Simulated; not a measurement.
# Hg2LiHf, a composed functional: a self-consistent calculation at fixed positions

Program: an electronic-structure code (development build), plane waves with its own PAW datasets. The cell is a known structure type with other elements put in, then strained and with its atoms displaced. It was generated, and needn't be a real material.

## Input

Lengths are in Å, energies in eV and positions fractional. Keys for the starting density, mixing and convergence are left out.

```yaml
crystal:
  lattice:
    - [-0.08599, 3.612457, 3.53667]
    - [3.466503, 0.001112, 3.449567]
    - [3.518409, 3.577261, -0.050794]
  atoms:
    - { symbol: Hg, position: [0.952286, 0.956749, 0.010465] }
    - { symbol: Hg, position: [0.77193, 0.813531, 0.743186] }
    - { symbol: Li, position: [0.494826, 0.49468, 0.517293] }
    - { symbol: Hf, position: [0.214314, 0.184258, 0.334009] }
kpoints:
  mp_grid: { grid: [4, 5, 5], shift: [0.0, 0.5, 0.0] }
magnetization:
  spin_polarized: false
scf:
  occupations: { method: fermi_dirac }
  lower_state_search: "off"
hamiltonian:
  pseudopotentials: { kind: paw }
  xc: { exchange: { slater: 0.82, b88: 0.18 }, correlation: lyp }
basis:
  ecutwfc: 420
```

## Result

- Free energy: -42625.7393 eV per cell, -10656.4348 eV per atom (its zero depends on the PAW datasets)
- Energy extrapolated to zero smearing: -42625.6926 eV per cell
- Valence electrons: 69
- k-points at the start of the run: 51
- Spin: not polarised

Electrons near each atom are the smooth valence density's integral over a sphere (radii in Å: Hg 1.40, Li 1.40, Hf 1.40). The spheres may overlap, only waves up to 11 Å⁻¹ are summed, and the values aren't ionic charges.

| Atom | Electrons |
|---|---|
| Hg 1 | 18.80 |
| Hg 2 | 18.73 |
| Li 3 | 2.70 |
| Hf 4 | 23.75 |

Long-wave Fourier components of the smooth valence density, as its integral over the cell times exp(-iG·r), in electrons:

| h k l | d, Å | Re | Im |
|---|---|---|---|
| 1 0 0 | 4.179 | 19.3 | -0.23 |
| 0 0 1 | 4.124 | 2.16 | -3.05 |
| 1 1 1 | 4.044 | 1.73 | 14.2 |
| 0 1 0 | 4.042 | 26.6 | -0.51 |
| 1 0 1 | 3.594 | -16.6 | 10.3 |
| 0 1 1 | 3.533 | -16.3 | 9.82 |
| 1 1 0 | 3.516 | -13.4 | 3.54 |
| 1 0 -1 | 2.542 | 33.1 | 12.5 |
| 1 -1 0 | 2.531 | 37.3 | 0.16 |
| 2 1 1 | 2.526 | 31.8 | 6.33 |
| 1 1 2 | 2.508 | 34.4 | -6.54 |
| 0 1 -1 | 2.501 | 29.7 | 11.4 |
| 1 2 1 | 2.445 | 28.0 | 6.58 |
| 2 0 1 | 2.179 | 4.96 | 9.37 |

This state isn't known to be the ground state.
